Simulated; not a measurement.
# WNb, PBE: a self-consistent calculation at fixed positions

Program: an electronic-structure code (development build), plane waves with its own PAW datasets. The system is an isolated atom, molecule or cluster in a periodic box.

## Input

Lengths are in Å, energies in eV and positions fractional. Keys for the starting density, mixing and convergence are left out.

```yaml
crystal:
  lattice:
    - [12.538438, 0.0, 0.0]
    - [0.0, 14.205662, 0.0]
    - [0.0, 0.0, 13.051385]
  atoms:
    - { symbol: W, position: [0.410967165, 0.623204341, 0.392325349], spin: 4.0 }
    - { symbol: Nb, position: [0.589032835, 0.376795659, 0.607674651], spin: -5.0 }
kpoints:
  mp_grid: { grid: [1, 1, 1], shift: [0.0, 0.0, 0.0] }
magnetization:
  spin_polarized: true
scf:
  occupations: { method: fermi_dirac, width: 0.0284 }
hamiltonian:
  pseudopotentials: { kind: paw }
  xc: pbe
basis:
  ecutwfc: 420
```

## Result

- Free energy: -14921.8446 eV per cell, -7460.9223 eV per atom (its zero depends on the PAW datasets)
- Energy extrapolated to zero smearing: -14921.8249 eV per cell
- Valence electrons: 27
- k-points at the start of the run: 1
- Spin: collinear
- Total spin moment of the cell: about 1.0 μB

Electrons near each atom are the smooth valence density's integral over a sphere (radii in Å: W 1.40, Nb 1.40). The spheres may overlap, only waves up to 11 Å⁻¹ are summed, and the values aren't ionic charges. The spin moments are the program's own, from other spheres that don't overlap.

| Atom | Electrons | Spin moment, μB |
|---|---|---|
| W 1 | 12.04 | 5.57 |
| Nb 2 | 11.08 | -4.48 |

Long-wave Fourier components of the smooth valence density, as its integral over the cell times exp(-iG·r), in electrons:

| h k l | d, Å | Re | Im |
|---|---|---|---|
| 0 1 0 | 14.206 | -18.6 | 0.73 |
| 0 0 1 | 13.051 | -20.2 | -0.65 |
| 1 0 0 | 12.538 | -21.9 | -0.55 |
| 0 1 1 | 9.611 | 24.9 | -0.10 |
| 0 1 -1 | 9.611 | 3.04 | -1.01 |
| 1 1 0 | 9.400 | 24.4 | -0.22 |
| 1 -1 0 | 9.400 | 5.90 | 0.99 |
| 1 0 1 | 9.042 | 8.18 | 0.96 |
| 1 0 -1 | 9.042 | 24.6 | -0.12 |
| 1 1 1 | 7.628 | -21.5 | -0.44 |
| 1 1 -1 | 7.628 | -15.1 | 0.78 |
| 1 -1 1 | 7.628 | 10.1 | -0.89 |
| 1 -1 -1 | 7.628 | -19.0 | -0.61 |
| 0 2 0 | 7.103 | 0.57 | -0.98 |

This state isn't known to be the ground state.
